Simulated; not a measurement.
# LuRh, HSE06: a self-consistent calculation at fixed positions

Program: an electronic-structure code (development build), plane waves with its own PAW datasets. The cell matches entry 2310896 of the Crystallography Open Database, at 1.007 times its volume per atom.

## Input

Lengths are in Å, energies in eV and positions fractional. Keys for the starting density, mixing and convergence are left out.

```yaml
crystal:
  lattice:
    - [3.340013, 0.0, 0.0]
    - [0.0, 3.340013, 0.0]
    - [0.0, 0.0, 3.340013]
  atoms:
    - { symbol: Lu, position: [0.0, 0.0, 0.0] }
    - { symbol: Rh, position: [0.5, 0.5, 0.5] }
kpoints:
  mp_grid: { grid: [4, 4, 4], shift: [0, 0, 0] }
magnetization:
  spin_polarized: false
scf:
  occupations: { method: fermi_dirac, width: 0.0224 }
hamiltonian:
  pseudopotentials: { kind: paw }
  xc: hse06
basis:
  ecutwfc: 420
```

## Result

The hybrid ran on the mesh above. Its free energy and density were then corrected to a 5×5×5 mesh, by adding the change that a PBE run showed between the two meshes.

- Free energy: -21138.8794 eV per cell, -10569.4397 eV per atom (its zero depends on the PAW datasets)
- Valence electrons: 42
- k-points at the start of the run: 10
- Spin: not polarised

Electrons near each atom are the smooth valence density's integral over a sphere (radii in Å: Lu 1.40, Rh 1.40). The spheres may overlap, only waves up to 11 Å⁻¹ are summed, and the values aren't ionic charges.

| Atom | Electrons |
|---|---|
| Lu 1 | 23.02 |
| Rh 2 | 16.31 |

Long-wave Fourier components of the smooth valence density, as its integral over the cell times exp(-iG·r), in electrons:

| h k l | d, Å | Re | Im |
|---|---|---|---|
| 0 0 1 | 3.340 | 6.54 | 0.00 |
| 0 1 0 | 3.340 | 6.54 | 0.00 |
| 1 0 0 | 3.340 | 6.54 | 0.00 |
| 0 1 1 | 2.362 | 22.9 | 0.00 |
| 0 1 -1 | 2.362 | 22.9 | 0.00 |
| 1 0 1 | 2.362 | 22.9 | 0.00 |
| 1 0 -1 | 2.362 | 22.9 | 0.00 |
| 1 1 0 | 2.362 | 22.9 | 0.00 |
| 1 -1 0 | 2.362 | 22.9 | 0.00 |
| 1 1 1 | 1.928 | 5.91 | 0.00 |
| 1 1 -1 | 1.928 | 5.91 | 0.00 |
| 1 -1 1 | 1.928 | 5.91 | 0.00 |
| 1 -1 -1 | 1.928 | 5.91 | 0.00 |
| 0 0 2 | 1.670 | 14.9 | 0.00 |

This state isn't known to be the ground state.
